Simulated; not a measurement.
# Te3I3Bi3Ga5H5Ge5Ca5, r2SCAN: a self-consistent calculation at fixed positions

Program: an electronic-structure code (development build), plane waves with its own PAW datasets. The cell is a stack of two films. It was generated, and needn't be a real material.

## Input

Lengths are in Å, energies in eV and positions fractional. Keys for the starting density, mixing and convergence are left out.

```yaml
crystal:
  lattice:
    - [4.571882, 0.002031, -0.055412]
    - [0.003114, 7.047697, 0.041374]
    - [-0.268621, 0.130793, 22.421263]
  atoms:
    - { symbol: Te, position: [0.609282, 0.582366, 0.023659] }
    - { symbol: Te, position: [0.074461, 0.626602, 0.181447] }
    - { symbol: Te, position: [0.564801, 0.583155, 0.333991] }
    - { symbol: I, position: [0.529102, 0.330943, 0.131543] }
    - { symbol: I, position: [0.105306, 0.318339, 0.282948] }
    - { symbol: I, position: [0.571137, 0.320407, 0.446788] }
    - { symbol: Bi, position: [0.085394, 0.023643, 0.075363] }
    - { symbol: Bi, position: [0.559899, 0.049556, 0.239241] }
    - { symbol: Bi, position: [0.016133, 0.027092, 0.397218] }
    - { symbol: Ga, position: [0.675287, 0.305587, 0.528701] }
    - { symbol: Ga, position: [0.690759, 0.828927, 0.620398] }
    - { symbol: Ga, position: [0.639401, 0.351848, 0.73016] }
    - { symbol: Ga, position: [0.725077, 0.839456, 0.829793] }
    - { symbol: Ga, position: [0.660467, 0.319826, 0.935231] }
    - { symbol: H, position: [0.061064, 0.329783, 0.5293] }
    - { symbol: H, position: [0.035072, 0.821091, 0.632883] }
    - { symbol: H, position: [0.06866, 0.28715, 0.734857] }
    - { symbol: H, position: [0.045984, 0.831081, 0.828484] }
    - { symbol: H, position: [0.088538, 0.302137, 0.936514] }
    - { symbol: Ge, position: [0.560186, 0.993005, 0.527078] }
    - { symbol: Ge, position: [0.528463, 0.487732, 0.640037] }
    - { symbol: Ge, position: [0.500186, 0.999913, 0.734148] }
    - { symbol: Ge, position: [0.516588, 0.504946, 0.829513] }
    - { symbol: Ge, position: [0.557693, 0.016081, 0.933081] }
    - { symbol: Ca, position: [0.115241, 0.670564, 0.532764] }
    - { symbol: Ca, position: [0.105643, 0.182092, 0.632701] }
    - { symbol: Ca, position: [0.078048, 0.613704, 0.72746] }
    - { symbol: Ca, position: [0.130528, 0.173847, 0.834656] }
    - { symbol: Ca, position: [0.083624, 0.671625, 0.934158] }
kpoints:
  mp_grid: { grid: [4, 3, 1], shift: [0.5, 0.5, 0.5] }
magnetization:
  spin_polarized: false
scf:
  occupations: { method: fermi_dirac }
  lower_state_search: "off"
hamiltonian:
  pseudopotentials: { kind: paw }
  xc: r2scan
basis:
  ecutwfc: 500
```

## Result

- Free energy: -130449.9702 eV per cell, -4498.2748 eV per atom (its zero depends on the PAW datasets)
- Energy extrapolated to zero smearing: -130449.7348 eV per cell
- Valence electrons: 334
- k-points at the start of the run: 6
- Spin: not polarised

Electrons near each atom are the smooth valence density's integral over a sphere (radii in Å: Te 1.40, I 1.40, Bi 1.40, Ga 1.40, H 0.66, Ge 1.40, Ca 1.40). The spheres may overlap, only waves up to 11 Å⁻¹ are summed, and the values aren't ionic charges.

| Atom | Electrons |
|---|---|
| Te 1 | 14.12 |
| Te 2 | 13.93 |
| Te 3 | 13.99 |
| I 4 | 14.99 |
| I 5 | 15.01 |
| I 6 | 15.72 |
| Bi 7 | 12.57 |
| Bi 8 | 12.64 |
| Bi 9 | 12.66 |
| Ga 10 | 13.39 |
| Ga 11 | 12.25 |
| Ga 12 | 12.28 |
| Ga 13 | 12.35 |
| Ga 14 | 12.15 |
| H 15 | 0.65 |
| H 16 | 0.69 |
| H 17 | 0.63 |
| H 18 | 0.74 |
| H 19 | 0.60 |
| Ge 20 | 13.06 |
| Ge 21 | 13.12 |
| Ge 22 | 12.85 |
| Ge 23 | 12.98 |
| Ge 24 | 12.94 |
| Ca 25 | 8.33 |
| Ca 26 | 8.40 |
| Ca 27 | 8.46 |
| Ca 28 | 8.41 |
| Ca 29 | 8.39 |

Long-wave Fourier components of the smooth valence density, as its integral over the cell times exp(-iG·r), in electrons:

| h k l | d, Å | Re | Im |
|---|---|---|---|
| 0 0 1 | 22.415 | -5.48 | 24.6 |
| 0 0 2 | 11.208 | -6.97 | -2.13 |
| 0 0 3 | 7.472 | -7.63 | 13.4 |
| 0 1 0 | 7.047 | -15.5 | -32.3 |
| 0 1 1 | 6.746 | -20.2 | 18.3 |
| 0 1 -1 | 6.700 | 8.30 | 7.21 |
| 0 1 2 | 5.998 | 17.3 | 3.12 |
| 0 1 -2 | 5.935 | 5.61 | -7.70 |
| 0 0 4 | 5.604 | 3.01 | -0.55 |
| 0 1 3 | 5.157 | -18.7 | 11.0 |
| 0 1 -3 | 5.097 | -2.93 | 7.53 |
| 1 0 0 | 4.571 | -61.2 | 40.9 |
| 1 0 -1 | 4.500 | 27.5 | 19.8 |
| 0 0 5 | 4.483 | -13.3 | 10.4 |

This state isn't known to be the ground state.
